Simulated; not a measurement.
# Cu4O6Ag4, r2SCAN: a self-consistent calculation at fixed positions

Program: an electronic-structure code (development build), plane waves with its own PAW datasets. The cell is disordered. It was generated, and needn't be a real material.

## Input

Lengths are in Å, energies in eV and positions fractional. Keys for the starting density, mixing and convergence are left out.

```yaml
crystal:
  lattice:
    - [5.694593, 0.275738, -0.901744]
    - [-0.956705, 6.711292, -0.386824]
    - [0.302867, -0.754365, 5.112137]
  atoms:
    - { symbol: Cu, position: [0.165819, 0.817191, 0.892747] }
    - { symbol: Cu, position: [0.885521, 0.990004, 0.553389] }
    - { symbol: Cu, position: [0.508828, 0.214232, 0.919464] }
    - { symbol: Cu, position: [0.630907, 0.503015, 0.353515] }
    - { symbol: O, position: [0.519663, 0.947469, 0.102421] }
    - { symbol: O, position: [0.784219, 0.118517, 0.195604] }
    - { symbol: O, position: [0.899952, 0.777079, 0.166442] }
    - { symbol: O, position: [0.124384, 0.138308, 0.922579] }
    - { symbol: Ag, position: [0.374827, 0.82935, 0.446086] }
    - { symbol: Ag, position: [0.262973, 0.228196, 0.443469] }
    - { symbol: Ag, position: [0.568437, 0.623467, 0.878409] }
    - { symbol: Ag, position: [0.134834, 0.478013, 0.092197] }
    - { symbol: O, position: [0.920357, 0.550166, 0.68481] }
    - { symbol: O, position: [0.812954, 0.305294, 0.722958] }
kpoints:
  mp_grid: { grid: [3, 3, 4], shift: [0.5, 0.5, 0.5] }
magnetization:
  spin_polarized: false
scf:
  occupations: { method: fermi_dirac }
  lower_state_search: "off"
hamiltonian:
  pseudopotentials: { kind: paw }
  xc: r2scan
basis:
  ecutwfc: 500
```

## Result

- Free energy: -60331.2749 eV per cell, -4309.3768 eV per atom (its zero depends on the PAW datasets)
- Energy extrapolated to zero smearing: -60331.1369 eV per cell
- Valence electrons: 188
- k-points at the start of the run: 18
- Spin: not polarised

Electrons near each atom are the smooth valence density's integral over a sphere (radii in Å: Cu 1.40, O 0.95, Ag 1.40). The spheres may overlap, only waves up to 11 Å⁻¹ are summed, and the values aren't ionic charges.

| Atom | Electrons |
|---|---|
| Cu 1 | 18.32 |
| Cu 2 | 18.13 |
| Cu 3 | 18.28 |
| Cu 4 | 18.17 |
| O 5 | 5.44 |
| O 6 | 5.32 |
| O 7 | 5.43 |
| O 8 | 5.45 |
| Ag 9 | 17.99 |
| Ag 10 | 17.84 |
| Ag 11 | 17.96 |
| Ag 12 | 17.93 |
| O 13 | 5.42 |
| O 14 | 5.39 |

Long-wave Fourier components of the smooth valence density, as its integral over the cell times exp(-iG·r), in electrons:

| h k l | d, Å | Re | Im |
|---|---|---|---|
| 0 1 0 | 6.603 | -0.82 | 3.83 |
| 1 0 0 | 5.708 | -13.5 | -10.8 |
| 0 0 1 | 5.024 | 7.18 | 1.96 |
| 1 -1 0 | 4.567 | 9.78 | -12.0 |
| 0 1 -1 | 4.501 | -12.2 | -6.61 |
| 1 1 0 | 4.105 | 14.3 | -5.38 |
| 1 0 -1 | 4.027 | -1.06 | -14.7 |
| 0 1 1 | 3.633 | -17.6 | 13.0 |
| 1 1 -1 | 3.601 | -5.60 | 5.38 |
| 1 0 1 | 3.559 | -5.36 | -4.36 |
| 1 -1 1 | 3.471 | -10.6 | -12.4 |
| 0 2 0 | 3.301 | -1.66 | -0.77 |
| 1 -1 -1 | 3.295 | -32.5 | -6.63 |
| 0 2 -1 | 3.087 | -22.6 | 5.12 |

This state isn't known to be the ground state.
